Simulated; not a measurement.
# PrNiGa2, PBE: a self-consistent calculation at fixed positions

Program: an electronic-structure code (development build), plane waves with its own PAW datasets. The cell is a crystal's, with a point defect. It was generated, and needn't be a real material.

## Input

Lengths are in Å, energies in eV and positions fractional. Keys for the starting density, mixing and convergence are left out.

```yaml
crystal:
  lattice:
    - [0.102344, 3.998503, -0.107282]
    - [4.146051, 0.102344, 0.090621]
    - [2.011287, 2.184092, -5.239158]
  atoms:
    - { symbol: Pr, position: [0.14937, 0.146838, 0.686981] }
    - { symbol: Ni, position: [0.528307, 0.509094, 0.963603] }
    - { symbol: Ga, position: [0.914402, 0.403531, 0.19611] }
    - { symbol: Ga, position: [0.39312, 0.889823, 0.205528] }
kpoints:
  mp_grid: { grid: [5, 5, 4], shift: [0.0, 0.0, 0.0] }
magnetization:
  spin_polarized: false
scf:
  occupations: { method: fermi_dirac }
  lower_state_search: "off"
hamiltonian:
  pseudopotentials: { kind: paw }
  xc: pbe
basis:
  ecutwfc: 420
```

## Result

- Free energy: -20340.9514 eV per cell, -5085.2379 eV per atom (its zero depends on the PAW datasets)
- Energy extrapolated to zero smearing: -20340.7079 eV per cell
- Valence electrons: 57
- k-points at the start of the run: 51
- Spin: not polarised

Electrons near each atom are the smooth valence density's integral over a sphere (radii in Å: Pr 1.40, Ni 1.38, Ga 1.40). The spheres may overlap, only waves up to 11 Å⁻¹ are summed, and the values aren't ionic charges.

| Atom | Electrons |
|---|---|
| Pr 1 | 10.35 |
| Ni 2 | 17.74 |
| Ga 3 | 12.12 |
| Ga 4 | 12.04 |

Long-wave Fourier components of the smooth valence density, as its integral over the cell times exp(-iG·r), in electrons:

| h k l | d, Å | Re | Im |
|---|---|---|---|
| 0 0 1 | 5.221 | 19.1 | -9.10 |
| 0 1 0 | 3.909 | -11.1 | -4.45 |
| 1 0 1 | 3.797 | -11.7 | 4.94 |
| 0 1 1 | 3.789 | -11.0 | 3.99 |
| 1 0 0 | 3.662 | -9.65 | -4.19 |
| 1 1 1 | 2.950 | 0.97 | 0.64 |
| 1 -1 0 | 2.801 | 0.65 | -0.88 |
| 0 1 -1 | 2.726 | -18.3 | 1.95 |
| 1 0 2 | 2.696 | -17.2 | -2.74 |
| 0 0 2 | 2.611 | -5.25 | -7.14 |
| 0 1 2 | 2.606 | -16.3 | -4.13 |
| 1 1 2 | 2.577 | 5.15 | 22.4 |
| 1 1 0 | 2.560 | 5.72 | -22.6 |
| 1 0 -1 | 2.556 | -14.1 | 4.27 |

This state isn't known to be the ground state.
